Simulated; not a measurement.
# Ba2Mn4O8, r2SCAN: a self-consistent calculation at fixed positions

Program: an electronic-structure code (development build), plane waves with its own PAW datasets. The cell is a known structure type with other elements put in, at an estimated volume. It was generated, and needn't be a real material.

## Input

Lengths are in Å, energies in eV and positions fractional. Keys for the starting density, mixing and convergence are left out.

```yaml
crystal:
  lattice:
    - [5.17288597, 0.0, 0.0]
    - [-2.58644298, 4.47985479, 0.0]
    - [0.0, 0.0, 8.70026019]
  atoms:
    - { symbol: Ba, position: [0.0, 0.0, 0.25] }
    - { symbol: Ba, position: [0.0, 0.0, 0.75] }
    - { symbol: Mn, position: [0.3333, 0.6667, 0.05] }
    - { symbol: Mn, position: [0.6666, 0.3333, 0.55] }
    - { symbol: Mn, position: [0.3333, 0.6667, 0.45] }
    - { symbol: Mn, position: [0.6667, 0.3334, 0.95] }
    - { symbol: O, position: [0.3333, 0.6667, 0.25] }
    - { symbol: O, position: [0.6666, 0.3333, 0.75] }
    - { symbol: O, position: [0.6667, 0.0, 0.0] }
    - { symbol: O, position: [0.6667, 0.6667, 0.5] }
    - { symbol: O, position: [0.0, 0.6667, 0.0] }
    - { symbol: O, position: [0.3333, 0.0, 0.5] }
    - { symbol: O, position: [0.3333, 0.3333, 0.0] }
    - { symbol: O, position: [0.0, 0.3333, 0.5] }
kpoints:
  mp_grid: { grid: [4, 4, 2], shift: [0.0, 0.0, 0.0] }
magnetization:
  spin_polarized: false
scf:
  occupations: { method: gaussian, width: 0.0188 }
  lower_state_search: "off"
hamiltonian:
  pseudopotentials: { kind: paw }
  xc: r2scan
basis:
  ecutwfc: 500
```

## Result

- Free energy: -32097.5890 eV per cell, -2292.6849 eV per atom (its zero depends on the PAW datasets)
- Energy extrapolated to zero smearing: -32097.5890 eV per cell
- Valence electrons: 128
- k-points at the start of the run: 20
- Spin: not polarised

Electrons near each atom are the smooth valence density's integral over a sphere (radii in Å: Ba 1.40, Mn 1.40, O 0.95). The spheres may overlap, only waves up to 11 Å⁻¹ are summed, and the values aren't ionic charges.

| Atom | Electrons |
|---|---|
| Ba 1 | 7.36 |
| Ba 2 | 7.36 |
| Mn 3 | 16.48 |
| Mn 4 | 16.48 |
| Mn 5 | 16.48 |
| Mn 6 | 16.48 |
| O 7 | 5.83 |
| O 8 | 5.83 |
| O 9 | 5.80 |
| O 10 | 5.80 |
| O 11 | 5.80 |
| O 12 | 5.80 |
| O 13 | 5.80 |
| O 14 | 5.80 |

Long-wave Fourier components of the smooth valence density, as its integral over the cell times exp(-iG·r), in electrons:

| h k l | d, Å | Re | Im |
|---|---|---|---|
| 0 1 0 | 4.480 | -18.2 | 0.00 |
| 1 0 0 | 4.480 | -18.2 | -0.01 |
| 1 -1 0 | 4.480 | -18.3 | -0.01 |
| 0 0 2 | 4.350 | 49.7 | 0.00 |
| 0 1 1 | 3.983 | 21.7 | 0.00 |
| 0 1 -1 | 3.983 | -21.7 | 0.01 |
| 1 0 1 | 3.983 | -21.7 | 0.00 |
| 1 0 -1 | 3.983 | 21.7 | 0.01 |
| 1 -1 1 | 3.983 | 21.7 | 0.01 |
| 1 -1 -1 | 3.983 | -21.7 | -0.01 |
| 0 1 2 | 3.121 | -19.8 | 0.00 |
| 0 1 -2 | 3.121 | -19.8 | 0.01 |
| 1 0 2 | 3.121 | -19.8 | 0.00 |
| 1 0 -2 | 3.121 | -19.8 | 0.00 |

This state isn't known to be the ground state.
